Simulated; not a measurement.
# SrRh, revPBE with spin-orbit coupling: a self-consistent calculation at fixed positions

Program: an electronic-structure code (development build), plane waves with its own PAW datasets. The cell is a known structure type with other elements put in, at an estimated volume. It was generated, and needn't be a real material.

## Input

Lengths are in Å, energies in eV and positions fractional. Keys for the starting density, mixing and convergence are left out.

```yaml
crystal:
  lattice:
    - [0.0, 2.58593569, 2.58593569]
    - [2.58593569, 0.0, 2.58593569]
    - [2.58593569, 2.58593569, 0.0]
  atoms:
    - { symbol: Sr, position: [0.5, 0.5, 0.5] }
    - { symbol: Rh, position: [0.0, 0.0, 0.0], spin: 1, spin_axis: [0.70711, 0.70711, 0.0] }
kpoints:
  mp_grid: { grid: [6, 6, 6], shift: [0.0, 0.0, 0.0] }
magnetization:
  noncollinear: true
  spin_orbit: true
scf:
  occupations: { method: fermi_dirac, width: 0.0329 }
hamiltonian:
  pseudopotentials: { kind: paw_fr }
  xc: revpbe
basis:
  ecutwfc: 420
```

## Result

- Free energy: -9956.9654 eV per cell, -4978.4827 eV per atom (its zero depends on the PAW datasets)
- Energy extrapolated to zero smearing: -9956.9613 eV per cell
- Valence electrons: 27
- k-points at the start of the run: 46
- Spin: spinor wavefunctions, with every site's spin moment under 0.01 μB

Electrons near each atom are the smooth valence density's integral over a sphere (radii in Å: Sr 1.40, Rh 1.40). The spheres may overlap, only waves up to 11 Å⁻¹ are summed, and the values aren't ionic charges.

| Atom | Electrons |
|---|---|
| Sr 1 | 8.78 |
| Rh 2 | 16.63 |

Long-wave Fourier components of the smooth valence density, as its integral over the cell times exp(-iG·r), in electrons:

| h k l | d, Å | Re | Im |
|---|---|---|---|
| 0 0 1 | 2.986 | 6.15 | 0.00 |
| 0 1 0 | 2.986 | 6.15 | 0.00 |
| 1 0 0 | 2.986 | 6.15 | 0.00 |
| 1 1 1 | 2.986 | 6.15 | 0.00 |
| 0 1 1 | 2.586 | 13.2 | 0.00 |
| 1 0 1 | 2.586 | 13.2 | 0.00 |
| 1 1 0 | 2.586 | 13.2 | 0.00 |
| 0 1 -1 | 1.829 | 7.57 | 0.00 |
| 1 0 -1 | 1.829 | 7.57 | 0.00 |
| 1 1 2 | 1.829 | 7.57 | 0.00 |
| 1 2 1 | 1.829 | 7.57 | 0.00 |
| 1 -1 0 | 1.829 | 7.57 | 0.00 |
| 2 1 1 | 1.829 | 7.57 | 0.00 |
| 0 1 2 | 1.559 | 3.25 | 0.00 |

This state isn't known to be the ground state.
